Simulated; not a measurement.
# Nd2Co2TmC, r2SCAN: a self-consistent calculation at fixed positions

Program: an electronic-structure code (development build), plane waves with its own PAW datasets. The cell is a known structure type with other elements put in, at an estimated volume. It was generated, and needn't be a real material.

## Input

Lengths are in Å, energies in eV and positions fractional. Keys for the starting density, mixing and convergence are left out.

```yaml
crystal:
  lattice:
    - [-2.038983, 3.12357, 4.563365]
    - [4.077966, 0.0, 0.0]
    - [2.038983, 3.12357, -4.563365]
  atoms:
    - { symbol: Nd, position: [0.30941, 0.80941, 0.69059] }
    - { symbol: Nd, position: [0.69059, 0.19059, 0.30941] }
    - { symbol: Co, position: [0.7949, 0.5, 0.7949] }
    - { symbol: Co, position: [0.2051, 0.5, 0.2051] }
    - { symbol: Tm, position: [0.0, 0.0, 0.0] }
    - { symbol: C, position: [0.5, 0.5, 0.5] }
kpoints:
  mp_grid: { grid: [4, 5, 4], shift: [0.5, 0.0, 0.5] }
magnetization:
  spin_polarized: false
scf:
  occupations: { method: fermi_dirac }
  lower_state_search: standard
hamiltonian:
  pseudopotentials: { kind: paw }
  xc: r2scan
basis:
  ecutwfc: 500
```

## Result

- Free energy: -38121.0534 eV per cell, -6353.5089 eV per atom (its zero depends on the PAW datasets)
- Energy extrapolated to zero smearing: -38120.5519 eV per cell
- Valence electrons: 89
- k-points at the start of the run: 26
- Spin: not polarised

Electrons near each atom are the smooth valence density's integral over a sphere (radii in Å: Nd 1.40, Co 1.39, Tm 1.40, C 1.06). The spheres may overlap, only waves up to 11 Å⁻¹ are summed, and the values aren't ionic charges.

| Atom | Electrons |
|---|---|
| Nd 1 | 11.54 |
| Nd 2 | 11.54 |
| Co 3 | 17.27 |
| Co 4 | 17.27 |
| Tm 5 | 21.45 |
| C 6 | 3.84 |

Long-wave Fourier components of the smooth valence density, as its integral over the cell times exp(-iG·r), in electrons:

| h k l | d, Å | Re | Im |
|---|---|---|---|
| 0 0 1 | 5.155 | 17.3 | 0.00 |
| 1 0 0 | 5.155 | 17.3 | 0.00 |
| 1 0 -1 | 4.563 | 37.8 | 0.00 |
| 0 1 0 | 3.723 | -7.20 | 0.00 |
| 1 -1 -1 | 3.723 | -7.20 | 0.00 |
| 0 1 1 | 3.415 | -3.13 | 0.00 |
| 1 -1 0 | 3.415 | -3.13 | 0.00 |
| 1 0 1 | 3.124 | 10.6 | 0.00 |
| 1 0 -2 | 2.735 | 29.9 | 0.00 |
| 2 0 -1 | 2.735 | 29.9 | 0.00 |
| 0 1 -1 | 2.734 | 18.8 | 0.00 |
| 1 1 0 | 2.734 | 18.8 | 0.00 |
| 1 -1 -2 | 2.734 | 18.8 | 0.00 |
| 2 -1 -1 | 2.734 | 18.8 | 0.00 |

This state isn't known to be the ground state.
